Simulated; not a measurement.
# N8Nb2Pr2, PBE: a self-consistent calculation at fixed positions

Program: an electronic-structure code (development build), plane waves with its own PAW datasets. The cell is disordered. It was generated, and needn't be a real material.

## Input

Lengths are in Å, energies in eV and positions fractional. Keys for the starting density, mixing and convergence are left out.

```yaml
crystal:
  lattice:
    - [5.234389, 0.621573, -0.633029]
    - [-0.260731, 6.136519, -0.727416]
    - [-1.673055, -0.284839, 5.94363]
  atoms:
    - { symbol: "N", position: [0.23689, 0.830844, 0.208018] }
    - { symbol: "N", position: [0.116864, 0.187043, 0.305957] }
    - { symbol: "N", position: [0.37338, 0.077726, 0.851709] }
    - { symbol: "N", position: [0.321432, 0.085679, 0.129631] }
    - { symbol: "N", position: [0.318841, 0.823028, 0.94525] }
    - { symbol: "N", position: [0.800648, 0.281449, 0.573967] }
    - { symbol: "N", position: [0.96016, 0.462464, 0.280594] }
    - { symbol: "N", position: [0.561325, 0.499117, 0.169379] }
    - { symbol: Nb, position: [0.84232, 0.050753, 0.873642] }
    - { symbol: Nb, position: [0.072089, 0.497909, 0.940724] }
    - { symbol: Pr, position: [0.804874, 0.883339, 0.336468] }
    - { symbol: Pr, position: [0.445285, 0.613068, 0.587611] }
kpoints:
  mp_grid: { grid: [4, 3, 3], shift: [0.5, 0.0, 0.0] }
magnetization:
  spin_polarized: false
scf:
  occupations: { method: fermi_dirac }
  lower_state_search: "off"
hamiltonian:
  pseudopotentials: { kind: paw }
  xc: pbe
basis:
  ecutwfc: 420
```

## Result

- Free energy: -26029.4414 eV per cell, -2169.1201 eV per atom (its zero depends on the PAW datasets)
- Energy extrapolated to zero smearing: -26028.9881 eV per cell
- Valence electrons: 92
- k-points at the start of the run: 18
- Spin: not polarised

Electrons near each atom are the smooth valence density's integral over a sphere (radii in Å: N 1.02, Nb 1.40, Pr 1.40). The spheres may overlap, only waves up to 11 Å⁻¹ are summed, and the values aren't ionic charges.

| Atom | Electrons |
|---|---|
| N 1 | 4.59 |
| N 2 | 4.45 |
| N 3 | 4.47 |
| N 4 | 4.56 |
| N 5 | 4.59 |
| N 6 | 4.48 |
| N 7 | 4.48 |
| N 8 | 4.41 |
| Nb 9 | 11.01 |
| Nb 10 | 10.96 |
| Pr 11 | 10.37 |
| Pr 12 | 10.34 |

Long-wave Fourier components of the smooth valence density, as its integral over the cell times exp(-iG·r), in electrons:

| h k l | d, Å | Re | Im |
|---|---|---|---|
| 0 1 0 | 6.114 | 3.22 | 3.72 |
| 0 0 1 | 5.656 | 10.3 | -4.93 |
| 1 0 0 | 4.893 | 7.05 | -1.42 |
| 1 0 -1 | 4.683 | 8.39 | -6.34 |
| 0 1 -1 | 4.433 | 1.73 | -1.71 |
| 1 1 -1 | 3.987 | -4.22 | -4.60 |
| 0 1 1 | 3.918 | 8.41 | -2.57 |
| 1 1 0 | 3.886 | 4.56 | -3.71 |
| 1 -1 0 | 3.757 | -3.53 | 12.4 |
| 1 -1 -1 | 3.497 | -2.22 | 3.05 |
| 1 0 1 | 3.155 | 3.12 | -12.3 |
| 0 2 0 | 3.057 | 13.9 | -3.80 |
| 1 0 -2 | 2.989 | 3.48 | -18.7 |
| 1 1 -2 | 2.861 | 13.7 | 13.6 |

This state isn't known to be the ground state.
